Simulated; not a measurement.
# PHg3, r2SCAN: a self-consistent calculation at fixed positions

Program: an electronic-structure code (development build), plane waves with its own PAW datasets. The system is an isolated atom, molecule or cluster in a periodic box.

## Input

Lengths are in Å, energies in eV and positions fractional. Keys for the starting density, mixing and convergence are left out.

```yaml
crystal:
  lattice:
    - [13.268244, 0.0, 0.0]
    - [0.0, 11.90668, 0.0]
    - [0.0, 0.0, 13.700374]
  atoms:
    - { symbol: P, position: [0.478694561, 0.602211906, 0.464069475], spin: -1.0 }
    - { symbol: Hg, position: [0.376988075, 0.397788094, 0.530631303], spin: 0.07 }
    - { symbol: Hg, position: [0.623011925, 0.469719602, 0.363633987], spin: -0.07 }
    - { symbol: Hg, position: [0.596509542, 0.595366191, 0.636366013], spin: 0.07 }
kpoints:
  mp_grid: { grid: [1, 1, 1], shift: [0.0, 0.0, 0.0] }
magnetization:
  spin_polarized: true
scf:
  occupations: { method: fermi_dirac }
  lower_state_search: "off"
hamiltonian:
  pseudopotentials: { kind: paw }
  xc: r2scan
basis:
  ecutwfc: 500
```

## Result

- Free energy: -42238.5006 eV per cell, -10559.6252 eV per atom (its zero depends on the PAW datasets)
- Valence electrons: 65
- Spin: collinear
- Total spin moment of the cell: about -3.0 μB

Electrons near each atom are the smooth valence density's integral over a sphere (radii in Å: P 1.39, Hg 1.40). The spheres may overlap, only waves up to 11 Å⁻¹ are summed, and the values aren't ionic charges. The spin moments are the program's own, from other spheres that don't overlap.

| Atom | Electrons | Spin moment, μB |
|---|---|---|
| P 1 | 3.92 | -1.42 |
| Hg 2 | 18.48 | -0.10 |
| Hg 3 | 18.49 | -0.10 |
| Hg 4 | 18.49 | -0.10 |

Long-wave Fourier components of the smooth valence density, as its integral over the cell times exp(-iG·r), in electrons:

| h k l | d, Å | Re | Im |
|---|---|---|---|
| 0 0 1 | 13.700 | -49.3 | 2.65 |
| 1 0 0 | 13.268 | -48.6 | 10.4 |
| 0 1 0 | 11.907 | -54.2 | -1.51 |
| 1 0 1 | 9.531 | 41.0 | -5.24 |
| 1 0 -1 | 9.531 | 32.6 | 0.97 |
| 0 1 1 | 8.987 | 32.6 | 3.98 |
| 0 1 -1 | 8.987 | 48.5 | 3.70 |
| 1 1 0 | 8.862 | 29.2 | -11.5 |
| 1 -1 0 | 8.862 | 51.4 | -10.0 |
| 1 1 1 | 7.441 | -19.3 | -4.88 |
| 1 1 -1 | 7.441 | -22.1 | 9.00 |
| 1 -1 1 | 7.441 | -50.7 | 13.5 |
| 1 -1 -1 | 7.441 | -28.6 | -4.09 |
| 0 0 2 | 6.850 | 15.3 | -4.98 |

This state isn't known to be the ground state.
